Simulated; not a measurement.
# Mg4Pb4Li8, a composed functional: a self-consistent calculation at fixed positions

Program: an electronic-structure code (development build), plane waves with its own PAW datasets. The cell is strained, with displaced atoms. It was generated, and needn't be a real material.

## Input

Lengths are in Å, energies in eV and positions fractional. Keys for the starting density, mixing and convergence are left out.

```yaml
crystal:
  lattice:
    - [-3.523031, 0.06294, 3.472399]
    - [3.499012, -6.413983, 3.322499]
    - [3.428267, 6.46912, 3.503516]
  atoms:
    - { symbol: Mg, position: [0.986904, 0.028043, 0.017034] }
    - { symbol: Mg, position: [0.032229, 0.51675, 0.542598] }
    - { symbol: Mg, position: [0.506135, 0.977589, 0.455349] }
    - { symbol: Mg, position: [0.447426, 0.502838, 0.001653] }
    - { symbol: Pb, position: [0.960029, 0.245871, 0.70369] }
    - { symbol: Pb, position: [0.982847, 0.771738, 0.23259] }
    - { symbol: Pb, position: [0.506732, 0.230135, 0.258836] }
    - { symbol: Pb, position: [0.534973, 0.750529, 0.75071] }
    - { symbol: Li, position: [0.991886, 0.149267, 0.419556] }
    - { symbol: Li, position: [0.015545, 0.647115, 0.881189] }
    - { symbol: Li, position: [0.520495, 0.11043, 0.836256] }
    - { symbol: Li, position: [0.439715, 0.657034, 0.409088] }
    - { symbol: Li, position: [0.036284, 0.342481, 0.126459] }
    - { symbol: Li, position: [0.991415, 0.891222, 0.635361] }
    - { symbol: Li, position: [0.464476, 0.396851, 0.60136] }
    - { symbol: Li, position: [0.50952, 0.90127, 0.092202] }
kpoints:
  mp_grid: { grid: [4, 3, 3], shift: [0.0, 0.0, 0.0] }
magnetization:
  spin_polarized: false
scf:
  occupations: { method: fermi_dirac, width: 0.0352 }
  lower_state_search: "off"
hamiltonian:
  pseudopotentials: { kind: paw }
  xc: { exchange: { pbe: 0.5, rpbe: 0.5 }, correlation: lda }
basis:
  ecutwfc: 420
```

## Result

- Free energy: -57456.1821 eV per cell, -3591.0114 eV per atom (its zero depends on the PAW datasets)
- Energy extrapolated to zero smearing: -57456.1715 eV per cell
- Valence electrons: 120
- k-points at the start of the run: 19
- Spin: not polarised

Electrons near each atom are the smooth valence density's integral over a sphere (radii in Å: Mg 1.40, Pb 1.40, Li 1.40). The spheres may overlap, only waves up to 11 Å⁻¹ are summed, and the values aren't ionic charges.

| Atom | Electrons |
|---|---|
| Mg 1 | 8.91 |
| Mg 2 | 8.95 |
| Mg 3 | 8.92 |
| Mg 4 | 8.79 |
| Pb 5 | 12.26 |
| Pb 6 | 12.16 |
| Pb 7 | 12.21 |
| Pb 8 | 12.24 |
| Li 9 | 3.12 |
| Li 10 | 2.76 |
| Li 11 | 2.68 |
| Li 12 | 2.75 |
| Li 13 | 2.68 |
| Li 14 | 2.73 |
| Li 15 | 2.82 |
| Li 16 | 2.86 |

Long-wave Fourier components of the smooth valence density, as the integral over the cell of the density times exp(-iG·r), in electrons:

| h k l | d, Å | Re | Im |
|---|---|---|---|
| 0 0 1 | 7.806 | -3.33 | -0.02 |
| 0 1 0 | 7.716 | 4.69 | 0.69 |
| 0 1 -1 | 6.440 | 2.24 | 10.2 |
| 1 0 0 | 4.945 | 0.30 | 1.78 |
| 0 1 1 | 4.862 | -0.68 | -4.97 |
| 1 -1 0 | 4.217 | -0.31 | 9.58 |
| 1 0 1 | 4.185 | -3.54 | 2.26 |
| 1 0 -1 | 4.169 | 2.61 | -3.49 |
| 1 1 0 | 4.112 | 0.13 | 4.93 |
| 1 -1 1 | 3.973 | -6.08 | -2.53 |
| 0 1 -2 | 3.945 | 0.12 | -6.51 |
| 0 2 -1 | 3.910 | 0.76 | -2.44 |
| 0 0 2 | 3.903 | -4.79 | -8.34 |
| 1 1 -1 | 3.872 | -7.85 | 2.96 |

This state isn't known to be the ground state.
